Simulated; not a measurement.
# O8W2Co2, PBE +U: a self-consistent calculation at fixed positions

Program: an electronic-structure code (development build), plane waves with its own PAW datasets. The cell matches entry 8103677 of the Crystallography Open Database, at 1.039 times its volume per atom.

## Input

Lengths are in Å, energies in eV and positions fractional. Keys for the starting density, mixing and convergence are left out.

```yaml
crystal:
  lattice:
    - [4.72956264, 0.0, 0.0]
    - [0.0, 5.76008428, 0.0]
    - [0.0, 0.0, 5.01486774]
  atoms:
    - { symbol: O, position: [0.254, 0.3757, 0.3939] }
    - { symbol: O, position: [0.746, 0.3757, 0.1061] }
    - { symbol: O, position: [0.746, 0.6243, 0.6061] }
    - { symbol: O, position: [0.254, 0.6243, 0.8939] }
    - { symbol: W, position: [0.0, 0.1773, 0.25], spin: 1.0 }
    - { symbol: W, position: [0.0, 0.8227, 0.75], spin: 1.0 }
    - { symbol: O, position: [0.2176, 0.108, 0.9321] }
    - { symbol: O, position: [0.7824, 0.108, 0.5679] }
    - { symbol: O, position: [0.7824, 0.892, 0.0679] }
    - { symbol: O, position: [0.2176, 0.892, 0.4321] }
    - { symbol: Co, position: [0.5, 0.6712, 0.25], spin: 3.0 }
    - { symbol: Co, position: [0.5, 0.3288, 0.75], spin: 3.0 }
kpoints:
  mp_grid: { grid: [4, 3, 4], shift: [0.5, 0.0, 0.5] }
magnetization:
  spin_polarized: true
scf:
  occupations: { method: fermi_dirac }
hamiltonian:
  pseudopotentials: { kind: paw }
  xc: pbe
  hubbard:
    projectors: all-electron-ortho-atomic
    sites: [{ species: W, l: d, u: 4.19, j: 0.78 }]
basis:
  ecutwfc: 420
```

## Result

- Free energy: -35553.7151 eV per cell, -2962.8096 eV per atom (its zero depends on the PAW datasets)
- Energy extrapolated to zero smearing: -35553.6589 eV per cell
- Valence electrons: 110
- k-points at the start of the run: 16
- Spin: collinear
- Total spin moment of the cell: about 6.0 μB

Electrons near each atom are the smooth valence density's integral over a sphere (radii in Å: O 0.95, W 1.40, Co 1.39). The spheres may overlap, only waves up to 11 Å⁻¹ are summed, and the values aren't ionic charges. The spin moments are the program's own, from other spheres that don't overlap.

| Atom | Electrons | Spin moment, μB |
|---|---|---|
| O 1 | 5.76 | 0.07 |
| O 2 | 5.76 | 0.07 |
| O 3 | 5.76 | 0.07 |
| O 4 | 5.76 | 0.07 |
| W 5 | 13.40 | 0.03 |
| W 6 | 13.40 | 0.03 |
| O 7 | 5.77 | 0.06 |
| O 8 | 5.77 | 0.06 |
| O 9 | 5.77 | 0.06 |
| O 10 | 5.77 | 0.06 |
| Co 11 | 16.27 | 2.48 |
| Co 12 | 16.27 | 2.48 |

Long-wave Fourier components of the smooth valence density, as its integral over the cell times exp(-iG·r), in electrons:

| h k l | d, Å | Re | Im |
|---|---|---|---|
| 0 1 0 | 5.760 | -3.11 | 0.00 |
| 1 0 0 | 4.730 | -5.14 | 0.00 |
| 0 1 1 | 3.782 | 4.79 | 0.00 |
| 0 1 -1 | 3.782 | -4.79 | 0.00 |
| 1 1 0 | 3.655 | 23.7 | 0.00 |
| 1 -1 0 | 3.655 | 23.7 | 0.00 |
| 1 1 1 | 2.954 | -33.2 | 0.00 |
| 1 1 -1 | 2.954 | 32.9 | 0.00 |
| 1 -1 1 | 2.954 | 33.2 | 0.00 |
| 1 -1 -1 | 2.954 | -32.9 | 0.00 |
| 0 2 0 | 2.880 | -17.9 | 0.00 |
| 0 0 2 | 2.507 | -19.9 | 0.00 |
| 0 2 1 | 2.498 | -11.9 | 0.00 |
| 0 2 -1 | 2.498 | 11.9 | 0.00 |

This state isn't known to be the ground state.
